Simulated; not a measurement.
# Ge2Se, PBE: a self-consistent calculation at fixed positions

Program: an electronic-structure code (development build), plane waves with its own PAW datasets. The cell is a known structure type with other elements put in, then strained and with its atoms displaced. It was generated, and needn't be a real material.

## Input

Lengths are in Å, energies in eV and positions fractional. Keys for the starting density, mixing and convergence are left out.

```yaml
crystal:
  lattice:
    - [0.074803, 3.462477, 3.496245]
    - [3.409829, 0.130978, 3.44007]
    - [3.495408, 3.49188, 0.0454]
  atoms:
    - { symbol: Ge, position: [0.237064, 0.30057, 0.136165] }
    - { symbol: Ge, position: [0.663229, 0.793669, 0.785119] }
    - { symbol: Se, position: [0.013756, 0.027806, 0.888504] }
kpoints:
  mp_grid: { grid: [5, 5, 5], shift: [0.5, 0.0, 0.5] }
magnetization:
  spin_polarized: false
scf:
  occupations: { method: fermi_dirac }
  lower_state_search: "off"
hamiltonian:
  pseudopotentials: { kind: paw }
  xc: pbe
basis:
  ecutwfc: 420
```

## Result

- Free energy: -14057.6214 eV per cell, -4685.8738 eV per atom (its zero depends on the PAW datasets)
- Energy extrapolated to zero smearing: -14057.5852 eV per cell
- Valence electrons: 44
- k-points at the start of the run: 63
- Spin: not polarised

Electrons near each atom are the smooth valence density's integral over a sphere (radii in Å: Ge 1.40, Se 1.40). The spheres may overlap, only waves up to 11 Å⁻¹ are summed, and the values aren't ionic charges.

| Atom | Electrons |
|---|---|
| Ge 1 | 12.48 |
| Ge 2 | 12.56 |
| Se 3 | 14.85 |

Long-wave Fourier components of the smooth valence density, as its integral over the cell times exp(-iG·r), in electrons:

| h k l | d, Å | Re | Im |
|---|---|---|---|
| 1 1 1 | 4.050 | 6.94 | 4.14 |
| 0 0 1 | 3.980 | 19.2 | 10.5 |
| 1 0 0 | 3.933 | 7.72 | -2.58 |
| 0 1 0 | 3.848 | 11.8 | -2.00 |
| 1 1 0 | 3.444 | -8.59 | -3.39 |
| 0 1 1 | 3.412 | -8.35 | 6.78 |
| 1 0 1 | 3.408 | -7.31 | -3.86 |
| 1 1 2 | 2.470 | 15.4 | 15.0 |
| 2 1 1 | 2.459 | 23.0 | 12.5 |
| 1 0 -1 | 2.429 | 19.4 | -5.73 |
| 1 2 1 | 2.419 | 25.4 | 1.92 |
| 0 1 -1 | 2.387 | 18.5 | -14.6 |
| 1 -1 0 | 2.357 | 22.2 | 9.96 |
| 2 1 2 | 2.101 | 8.51 | 11.9 |

This state isn't known to be the ground state.
